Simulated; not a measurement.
# BaK2P2, PBE: a self-consistent calculation at fixed positions

Program: an electronic-structure code (development build), plane waves with its own PAW datasets. The cell is a known structure type with other elements put in, then strained and with its atoms displaced. It was generated, and needn't be a real material.

## Input

Lengths are in Å, energies in eV and positions fractional. Keys for the starting density, mixing and convergence are left out.

```yaml
crystal:
  lattice:
    - [0.055855, 5.122352, 0.059529]
    - [5.043539, 0.055855, -0.019442]
    - [2.57265, 2.518825, -5.812836]
  atoms:
    - { symbol: Ba, position: [0.007021, 0.024902, 0.995328] }
    - { symbol: K, position: [0.746782, 0.245907, 0.521124] }
    - { symbol: K, position: [0.239397, 0.730132, 0.520891] }
    - { symbol: P, position: [0.380218, 0.39963, 0.229695] }
    - { symbol: P, position: [0.624736, 0.620192, 0.75534] }
kpoints:
  mp_grid: { grid: [4, 4, 3], shift: [0.5, 0.0, 0.0] }
magnetization:
  spin_polarized: false
scf:
  occupations: { method: cold, width: 0.0551 }
  lower_state_search: "off"
hamiltonian:
  pseudopotentials: { kind: paw }
  xc: pbe
basis:
  ecutwfc: 420
```

## Result

- Free energy: -10536.9441 eV per cell, -2107.3888 eV per atom (its zero depends on the PAW datasets)
- Energy extrapolated to zero smearing: -10536.9441 eV per cell
- Valence electrons: 38
- k-points at the start of the run: 24
- Spin: not polarised

Electrons near each atom are the smooth valence density's integral over a sphere (radii in Å: Ba 1.40, K 1.40, P 1.39). The spheres may overlap, only waves up to 11 Å⁻¹ are summed, and the values aren't ionic charges.

| Atom | Electrons |
|---|---|
| Ba 1 | 7.30 |
| K 2 | 7.99 |
| K 3 | 7.99 |
| P 4 | 4.22 |
| P 5 | 4.30 |

Long-wave Fourier components of the smooth valence density, as its integral over the cell times exp(-iG·r), in electrons:

| h k l | d, Å | Re | Im |
|---|---|---|---|
| 0 0 1 | 5.832 | -6.97 | 2.17 |
| 1 0 0 | 4.730 | 1.26 | -0.16 |
| 1 0 1 | 4.648 | 0.39 | -0.25 |
| 0 1 1 | 4.642 | 1.71 | -0.75 |
| 0 1 0 | 4.615 | -0.15 | -0.63 |
| 1 1 1 | 3.633 | -2.29 | -0.77 |
| 1 -1 0 | 3.554 | -2.46 | 1.08 |
| 1 0 -1 | 3.132 | 6.25 | -0.47 |
| 1 1 0 | 3.099 | 14.2 | 0.44 |
| 0 1 2 | 3.091 | 5.92 | -0.18 |
| 1 1 2 | 3.069 | 13.9 | -1.94 |
| 0 1 -1 | 3.067 | 6.37 | -0.79 |
| 1 -1 -1 | 3.065 | 13.8 | 1.29 |
| 1 0 2 | 3.061 | 6.28 | 0.17 |

This state isn't known to be the ground state.
